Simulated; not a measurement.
# Pt2Se4, RPBE: a self-consistent calculation at fixed positions

Program: an electronic-structure code (development build), plane waves with its own PAW datasets. The cell is strained, with displaced atoms. It was generated, and needn't be a real material.

## Input

Lengths are in Å, energies in eV and positions fractional. Keys for the starting density, mixing and convergence are left out.

```yaml
crystal:
  lattice:
    - [3.653078, 0.128386, -5.126902]
    - [-1.730694, 3.125607, -0.011285]
    - [3.550686, 0.033843, 5.051574]
  atoms:
    - { symbol: Pt, position: [0.999642, 0.98895, 0.001369] }
    - { symbol: Pt, position: [0.495452, 0.00877, 0.496339] }
    - { symbol: Se, position: [0.032712, 0.657527, 0.287815] }
    - { symbol: Se, position: [0.541487, 0.666978, 0.792488] }
    - { symbol: Se, position: [0.463198, 0.34868, 0.213659] }
    - { symbol: Se, position: [0.964816, 0.338848, 0.704395] }
kpoints:
  mp_grid: { grid: [4, 6, 4], shift: [0.0, 0.5, 0.5] }
magnetization:
  spin_polarized: false
scf:
  occupations: { method: fermi_dirac }
  lower_state_search: "off"
hamiltonian:
  pseudopotentials: { kind: paw }
  xc: rpbe
basis:
  ecutwfc: 420
```

## Result

- Free energy: -46975.2287 eV per cell, -7829.2048 eV per atom (its zero depends on the PAW datasets)
- Energy extrapolated to zero smearing: -46975.2065 eV per cell
- Valence electrons: 100
- k-points at the start of the run: 48
- Spin: not polarised

Electrons near each atom are the smooth valence density's integral over a sphere (radii in Å: Pt 1.40, Se 1.40). The spheres may overlap, only waves up to 11 Å⁻¹ are summed, and the values aren't ionic charges.

| Atom | Electrons |
|---|---|
| Pt 1 | 17.35 |
| Pt 2 | 17.36 |
| Se 3 | 15.23 |
| Se 4 | 15.22 |
| Se 5 | 15.26 |
| Se 6 | 15.16 |

Long-wave Fourier components of the smooth valence density, as its integral over the cell times exp(-iG·r), in electrons:

| h k l | d, Å | Re | Im |
|---|---|---|---|
| 1 0 0 | 5.471 | 0.21 | 0.21 |
| 0 0 1 | 5.341 | -0.38 | -0.78 |
| 1 0 -1 | 5.088 | 28.3 | 0.26 |
| 0 1 -1 | 3.375 | 0.22 | 1.59 |
| 1 -1 0 | 3.363 | 0.56 | -1.16 |
| 1 0 1 | 3.189 | 1.85 | 0.54 |
| 0 1 0 | 3.163 | -1.52 | 0.62 |
| 1 -1 1 | 3.070 | 0.30 | -0.05 |
| 2 0 -1 | 3.029 | -1.69 | -0.20 |
| 1 0 -2 | 2.962 | 0.38 | 1.74 |
| 2 0 0 | 2.736 | 56.2 | 0.38 |
| 1 1 -1 | 2.708 | -14.0 | 1.15 |
| 0 0 2 | 2.670 | -15.7 | 0.11 |
| 1 -1 -1 | 2.665 | 53.3 | 0.44 |

This state isn't known to be the ground state.
